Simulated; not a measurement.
# NaErO2, a composed functional: a self-consistent calculation at fixed positions

Program: an electronic-structure code (development build), plane waves with its own PAW datasets. The cell matches entry 1533716 of the Crystallography Open Database, at 0.985 times its volume per atom.

## Input

Lengths are in Å, energies in eV and positions fractional. Keys for the starting density, mixing and convergence are left out.

```yaml
crystal:
  lattice:
    - [1.683675, 2.916207, 0.0]
    - [-1.683675, 2.916207, 0.0]
    - [-1.683675, 0.972066, 5.503958]
  atoms:
    - { symbol: Na, position: [0.5, 0.0, 0.5] }
    - { symbol: Er, position: [0.0, 0.0, 0.0] }
    - { symbol: O, position: [0.264, 0.472, 0.792] }
    - { symbol: O, position: [0.736, 0.528, 0.208] }
kpoints:
  mp_grid: { grid: [6, 7, 3], shift: [0.0, 0.0, 0.5] }
magnetization:
  spin_polarized: false
scf:
  occupations: { method: methfessel_paxton, width: 0.1987 }
  lower_state_search: "off"
hamiltonian:
  pseudopotentials: { kind: paw }
  xc: { exchange: b88, correlation: pbe }
basis:
  ecutwfc: 420
```

## Result

- Free energy: -14748.8207 eV per cell, -3687.2052 eV per atom (its zero depends on the PAW datasets)
- Energy extrapolated to zero smearing: -14748.8147 eV per cell
- Valence electrons: 43
- k-points at the start of the run: 64
- Spin: not polarised

Electrons near each atom are the smooth valence density's integral over a sphere (radii in Å: Na 1.40, Er 1.40, O 0.95). The spheres may overlap, only waves up to 11 Å⁻¹ are summed, and the values aren't ionic charges.

| Atom | Electrons |
|---|---|
| Na 1 | 8.35 |
| Er 2 | 20.28 |
| O 3 | 5.67 |
| O 4 | 5.67 |

Long-wave Fourier components of the smooth valence density, as the integral over the cell of the density times exp(-iG·r), in electrons:

| h k l | d, Å | Re | Im |
|---|---|---|---|
| 0 0 1 | 5.504 | 13.9 | 0.00 |
| 0 1 1 | 2.872 | 6.76 | 0.00 |
| 1 1 0 | 2.872 | 6.76 | 0.00 |
| 1 0 0 | 2.872 | 6.76 | 0.00 |
| 0 0 2 | 2.752 | 12.7 | 0.00 |
| 0 1 0 | 2.750 | 11.7 | 0.00 |
| 1 0 -1 | 2.750 | 11.7 | 0.00 |
| 1 1 1 | 2.750 | 11.7 | 0.00 |
| 0 1 2 | 2.382 | 25.3 | 0.00 |
| 1 1 -1 | 2.382 | 25.3 | 0.00 |
| 1 0 1 | 2.382 | 25.3 | 0.00 |
| 0 1 -1 | 2.186 | 2.68 | 0.00 |
| 1 0 -2 | 2.186 | 2.68 | 0.00 |
| 1 1 2 | 2.186 | 2.68 | 0.00 |

This state isn't known to be the ground state. Spin polarisation was switched off, and a magnetic state may lie much lower.
